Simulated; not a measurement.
# O6Tl6F2C2, a composed functional: a self-consistent calculation at fixed positions

Program: an electronic-structure code (development build), plane waves with its own PAW datasets. The cell is a slab in vacuum. It was generated, and needn't be a real material.

## Input

Lengths are in Å, energies in eV and positions fractional. Keys for the starting density, mixing and convergence are left out.

```yaml
crystal:
  lattice:
    - [7.291529, 0.0, 0.0]
    - [0.016624, 5.9592, 0.0]
    - [0.0, 0.0, 19.085223]
  atoms:
    - { symbol: O, position: [0.876897, 0.242895, 0.255741] }
    - { symbol: O, position: [0.706532, 0.75159, 0.133381] }
    - { symbol: O, position: [0.614424, 0.229336, 0.298544] }
    - { symbol: O, position: [0.958896, 0.751906, 0.096015] }
    - { symbol: O, position: [0.352029, 0.243697, 0.032455] }
    - { symbol: O, position: [0.74552, 0.750201, 0.028111] }
    - { symbol: Tl, position: [0.079154, 0.261866, 0.112245] }
    - { symbol: Tl, position: [0.509481, 0.755238, 0.272301] }
    - { symbol: Tl, position: [0.206831, 0.247424, 0.309292] }
    - { symbol: Tl, position: [0.385089, 0.75309, 0.081825] }
    - { symbol: F, position: [0.289449, 0.007115, 0.195596] }
    - { symbol: F, position: [0.292215, 0.494986, 0.193817] }
    - { symbol: C, position: [0.780082, 0.238208, 0.305762] }
    - { symbol: C, position: [0.803829, 0.757642, 0.083993] }
    - { symbol: Tl, position: [0.601467, 0.246582, 0.166321] }
    - { symbol: Tl, position: [0.988683, 0.746341, 0.224327] }
kpoints:
  mp_grid: { grid: [3, 3, 1], shift: [0.5, 0.0, 0.0] }
magnetization:
  spin_polarized: false
scf:
  occupations: { method: fermi_dirac }
  lower_state_search: "off"
hamiltonian:
  pseudopotentials: { kind: paw }
  xc:
    exchange: { pbe: { weight: 1.0, kappa: 1.192, mu: 0.2428 } }
    correlation: { pbe: { weight: 1.0, beta: 0.0561 } }
basis:
  ecutwfc: 420
```

## Result

- Free energy: -74562.7716 eV per cell, -4660.1732 eV per atom (its zero depends on the PAW datasets)
- Energy extrapolated to zero smearing: -74562.6124 eV per cell
- Valence electrons: 136
- k-points at the start of the run: 5
- Spin: not polarised

Electrons near each atom are the smooth valence density's integral over a sphere (radii in Å: O 0.95, Tl 1.40, F 0.96, C 1.06). The spheres may overlap, only waves up to 11 Å⁻¹ are summed, and the values aren't ionic charges.

| Atom | Electrons |
|---|---|
| O 1 | 6.06 |
| O 2 | 6.14 |
| O 3 | 5.99 |
| O 4 | 6.17 |
| O 5 | 5.28 |
| O 6 | 6.13 |
| Tl 7 | 11.16 |
| Tl 8 | 11.12 |
| Tl 9 | 11.13 |
| Tl 10 | 11.13 |
| F 11 | 6.66 |
| F 12 | 6.66 |
| C 13 | 5.79 |
| C 14 | 7.75 |
| Tl 15 | 11.15 |
| Tl 16 | 11.17 |

Long-wave Fourier components of the smooth valence density, as its integral over the cell times exp(-iG·r), in electrons:

| h k l | d, Å | Re | Im |
|---|---|---|---|
| 0 0 1 | 19.085 | 48.5 | -103 |
| 0 0 2 | 9.543 | -39.2 | -46.4 |
| 1 0 0 | 7.292 | -6.07 | -5.95 |
| 1 0 1 | 6.811 | -6.19 | 2.11 |
| 1 0 -1 | 6.811 | 3.35 | -4.86 |
| 0 0 3 | 6.362 | -6.91 | 3.34 |
| 0 1 0 | 5.959 | 1.65 | -0.57 |
| 1 0 2 | 5.794 | -1.42 | -0.27 |
| 1 0 -2 | 5.794 | 2.40 | 3.73 |
| 0 1 1 | 5.688 | -5.77 | 12.6 |
| 0 1 -1 | 5.688 | 4.99 | 15.4 |
| 0 1 2 | 5.055 | 14.3 | 13.4 |
| 0 1 -2 | 5.055 | -16.6 | 11.3 |
| 1 0 3 | 4.794 | -6.45 | -1.26 |

This state isn't known to be the ground state.
